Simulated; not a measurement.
# Eu4Se8Ge2, PBE: a self-consistent calculation at fixed positions

Program: an electronic-structure code (development build), plane waves with its own PAW datasets. The cell is strained, with displaced atoms. It was generated, and needn't be a real material.

## Input

Lengths are in Å, energies in eV and positions fractional. Keys for the starting density, mixing and convergence are left out.

```yaml
crystal:
  lattice:
    - [6.816214, -0.021525, -0.015579]
    - [-0.021805, 6.885111, 0.011754]
    - [-2.574837, 0.021376, 7.794761]
  atoms:
    - { symbol: Eu, position: [0.724912, 0.196858, 0.040521] }
    - { symbol: Eu, position: [0.277183, 0.742048, 0.954531] }
    - { symbol: Eu, position: [0.768076, 0.194707, 0.556394] }
    - { symbol: Eu, position: [0.26935, 0.728091, 0.429226] }
    - { symbol: Se, position: [0.075147, 0.291982, 0.384445] }
    - { symbol: Se, position: [0.932977, 0.772459, 0.62122] }
    - { symbol: Se, position: [0.100251, 0.291719, 0.929097] }
    - { symbol: Se, position: [0.922491, 0.807239, 0.079596] }
    - { symbol: Se, position: [0.518031, 0.512269, 0.284343] }
    - { symbol: Se, position: [0.481884, 0.989872, 0.737698] }
    - { symbol: Ge, position: [0.247018, 0.245258, 0.200992] }
    - { symbol: Ge, position: [0.745401, 0.73855, 0.79025] }
    - { symbol: Se, position: [0.480367, 0.987494, 0.273624] }
    - { symbol: Se, position: [0.524804, 0.50113, 0.751364] }
kpoints:
  mp_grid: { grid: [3, 3, 3], shift: [0.0, 0.0, 0.0] }
magnetization:
  spin_polarized: false
scf:
  occupations: { method: fermi_dirac }
  lower_state_search: "off"
hamiltonian:
  pseudopotentials: { kind: paw }
  xc: pbe
basis:
  ecutwfc: 420
```

## Result

- Free energy: -87396.5897 eV per cell, -6242.6136 eV per atom (its zero depends on the PAW datasets)
- Energy extrapolated to zero smearing: -87394.7977 eV per cell
- Valence electrons: 224
- k-points at the start of the run: 14
- Spin: not polarised

Electrons near each atom are the smooth valence density's integral over a sphere (radii in Å: Eu 1.40, Se 1.40, Ge 1.40). The spheres may overlap, only waves up to 11 Å⁻¹ are summed, and the values aren't ionic charges.

| Atom | Electrons |
|---|---|
| Eu 1 | 14.75 |
| Eu 2 | 14.74 |
| Eu 3 | 14.75 |
| Eu 4 | 14.81 |
| Se 5 | 15.22 |
| Se 6 | 15.25 |
| Se 7 | 15.22 |
| Se 8 | 15.15 |
| Se 9 | 15.10 |
| Se 10 | 15.13 |
| Ge 11 | 13.48 |
| Ge 12 | 13.56 |
| Se 13 | 15.20 |
| Se 14 | 15.25 |

Long-wave Fourier components of the smooth valence density, as its integral over the cell times exp(-iG·r), in electrons:

| h k l | d, Å | Re | Im |
|---|---|---|---|
| 0 0 1 | 7.789 | 6.70 | -0.54 |
| 0 1 0 | 6.885 | 6.15 | 4.82 |
| 1 0 0 | 6.467 | -11.9 | -1.94 |
| 1 0 -1 | 5.992 | 33.9 | -1.74 |
| 0 1 1 | 5.167 | -22.1 | -1.62 |
| 0 1 -1 | 5.150 | 28.0 | -0.89 |
| 1 -1 0 | 4.726 | -1.41 | 15.3 |
| 1 1 0 | 4.702 | 1.69 | 4.10 |
| 1 -1 -1 | 4.536 | 2.17 | -3.05 |
| 1 1 -1 | 4.504 | -3.14 | 4.85 |
| 1 0 1 | 4.346 | -22.7 | -2.17 |
| 1 0 -2 | 3.929 | 21.4 | 10.5 |
| 0 0 2 | 3.894 | -13.8 | 7.50 |
| 1 -1 1 | 3.678 | 16.9 | 0.18 |

This state isn't known to be the ground state.
